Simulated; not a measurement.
# Nb2Sb2, a composed functional: a self-consistent calculation at fixed positions

Program: an electronic-structure code (development build), plane waves with its own PAW datasets. The cell is a known structure type with other elements put in, at an estimated volume. It was generated, and needn't be a real material.

## Input

Lengths are in Å, energies in eV and positions fractional. Keys for the starting density, mixing and convergence are left out.

```yaml
crystal:
  lattice:
    - [0.0, 3.652421, 0.0]
    - [3.652421, 0.0, 0.0]
    - [1.82621, 1.82621, -6.250308]
  atoms:
    - { symbol: Nb, position: [0.0, 0.0, 0.0] }
    - { symbol: Nb, position: [0.75, 0.25, 0.5] }
    - { symbol: Sb, position: [0.5, 0.5, 0.0] }
    - { symbol: Sb, position: [0.25, 0.75, 0.5] }
kpoints:
  mp_grid: { grid: [3, 3, 2], shift: [0, 0, 0] }
magnetization:
  spin_polarized: false
scf:
  occupations: { method: fermi_dirac }
hamiltonian:
  pseudopotentials: { kind: paw }
  xc: { exchange: pbe, correlation: pbe, exx: { coeff: 0.245 } }
basis:
  ecutwfc: 420
```

## Result

The hybrid ran on the mesh above. Its free energy and density were then corrected to a 5×5×3 mesh, by adding the change that a PBE run showed between the two meshes.

- Free energy: -22081.3118 eV per cell, -5520.3280 eV per atom (its zero depends on the PAW datasets)
- Valence electrons: 56
- k-points at the start of the run: 8
- Spin: not polarised

Electrons near each atom are the smooth valence density's integral over a sphere (radii in Å: Nb 1.40, Sb 1.40). The spheres may overlap, only waves up to 11 Å⁻¹ are summed, and the values aren't ionic charges.

| Atom | Electrons |
|---|---|
| Nb 1 | 11.53 |
| Nb 2 | 11.53 |
| Sb 3 | 13.49 |
| Sb 4 | 13.49 |

Long-wave Fourier components of the smooth valence density, as its integral over the cell times exp(-iG·r), in electrons:

| h k l | d, Å | Re | Im |
|---|---|---|---|
| 0 1 1 | 3.506 | -2.02 | -2.02 |
| 1 0 1 | 3.506 | -2.02 | 2.02 |
| 0 1 0 | 3.506 | -2.02 | 2.02 |
| 1 0 0 | 3.506 | -2.02 | -2.02 |
| 0 0 2 | 3.125 | 32.5 | 0.00 |
| 0 1 2 | 2.747 | -2.16 | 2.16 |
| 0 1 -1 | 2.747 | -2.17 | -2.17 |
| 1 0 2 | 2.747 | -2.16 | -2.16 |
| 1 0 -1 | 2.747 | -2.17 | 2.17 |
| 1 1 2 | 2.387 | 24.2 | 0.00 |
| 1 1 0 | 2.387 | 24.2 | 0.00 |
| 1 -1 1 | 2.387 | 24.2 | 0.00 |
| 1 -1 -1 | 2.387 | 24.2 | 0.00 |
| 0 1 3 | 2.063 | -2.20 | -2.20 |

This state isn't known to be the ground state.
